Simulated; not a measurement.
# Mg2Ge2Te4, PBE: a self-consistent calculation at fixed positions

Program: an electronic-structure code (development build), plane waves with its own PAW datasets. The cell is a known structure type with other elements put in, then strained and with its atoms displaced. It was generated, and needn't be a real material.

## Input

Lengths are in Å, energies in eV and positions fractional. Keys for the starting density, mixing and convergence are left out.

```yaml
crystal:
  lattice:
    - [-4.0437, 3.803263, 3.214627]
    - [4.144609, -4.100373, 3.670679]
    - [4.098821, 4.155494, -3.555057]
  atoms:
    - { symbol: Mg, position: [0.256085, 0.263504, 0.985875] }
    - { symbol: Mg, position: [0.755391, 0.76392, 0.017397] }
    - { symbol: Ge, position: [0.687802, 0.177206, 0.426316] }
    - { symbol: Ge, position: [0.220303, 0.772978, 0.458053] }
    - { symbol: Te, position: [0.677248, 0.15557, 0.872383] }
    - { symbol: Te, position: [0.148636, 0.294419, 0.51789] }
    - { symbol: Te, position: [0.285025, 0.842503, 0.142818] }
    - { symbol: Te, position: [0.840443, 0.679547, 0.502265] }
kpoints:
  mp_grid: { grid: [4, 4, 3], shift: [0.5, 0.5, 0.0] }
magnetization:
  spin_polarized: false
scf:
  occupations: { method: fermi_dirac, width: 0.0218 }
  lower_state_search: "off"
hamiltonian:
  pseudopotentials: { kind: paw }
  xc: pbe
basis:
  ecutwfc: 420
```

## Result

- Free energy: -40355.1350 eV per cell, -5044.3919 eV per atom (its zero depends on the PAW datasets)
- Energy extrapolated to zero smearing: -40355.1317 eV per cell
- Valence electrons: 112
- k-points at the start of the run: 24
- Spin: not polarised

Electrons near each atom are the smooth valence density's integral over a sphere (radii in Å: Mg 1.40, Ge 1.40, Te 1.40). The spheres may overlap, only waves up to 11 Å⁻¹ are summed, and the values aren't ionic charges.

| Atom | Electrons |
|---|---|
| Mg 1 | 8.64 |
| Mg 2 | 8.69 |
| Ge 3 | 13.19 |
| Ge 4 | 13.14 |
| Te 5 | 14.03 |
| Te 6 | 14.11 |
| Te 7 | 14.41 |
| Te 8 | 14.16 |

Long-wave Fourier components of the smooth valence density, as its integral over the cell times exp(-iG·r), in electrons:

| h k l | d, Å | Re | Im |
|---|---|---|---|
| 0 0 1 | 5.761 | -14.8 | -7.97 |
| 1 -1 0 | 5.672 | -17.1 | -5.92 |
| 0 1 -1 | 5.428 | -5.24 | 1.90 |
| 0 1 0 | 5.352 | 12.4 | 0.38 |
| 1 0 -1 | 5.199 | -4.88 | 0.69 |
| 1 0 0 | 4.984 | 3.74 | -1.16 |
| 1 -1 -1 | 4.120 | 13.6 | -5.80 |
| 1 -1 1 | 3.968 | 1.96 | 11.3 |
| 1 1 -1 | 3.432 | 5.91 | 7.21 |
| 1 -2 0 | 3.302 | -44.0 | 1.18 |
| 1 -2 1 | 3.278 | 25.2 | -1.21 |
| 0 1 -2 | 3.275 | -24.3 | -3.78 |
| 1 0 -2 | 3.262 | 30.8 | 5.49 |
| 0 1 1 | 3.225 | 22.4 | -4.72 |

This state isn't known to be the ground state.
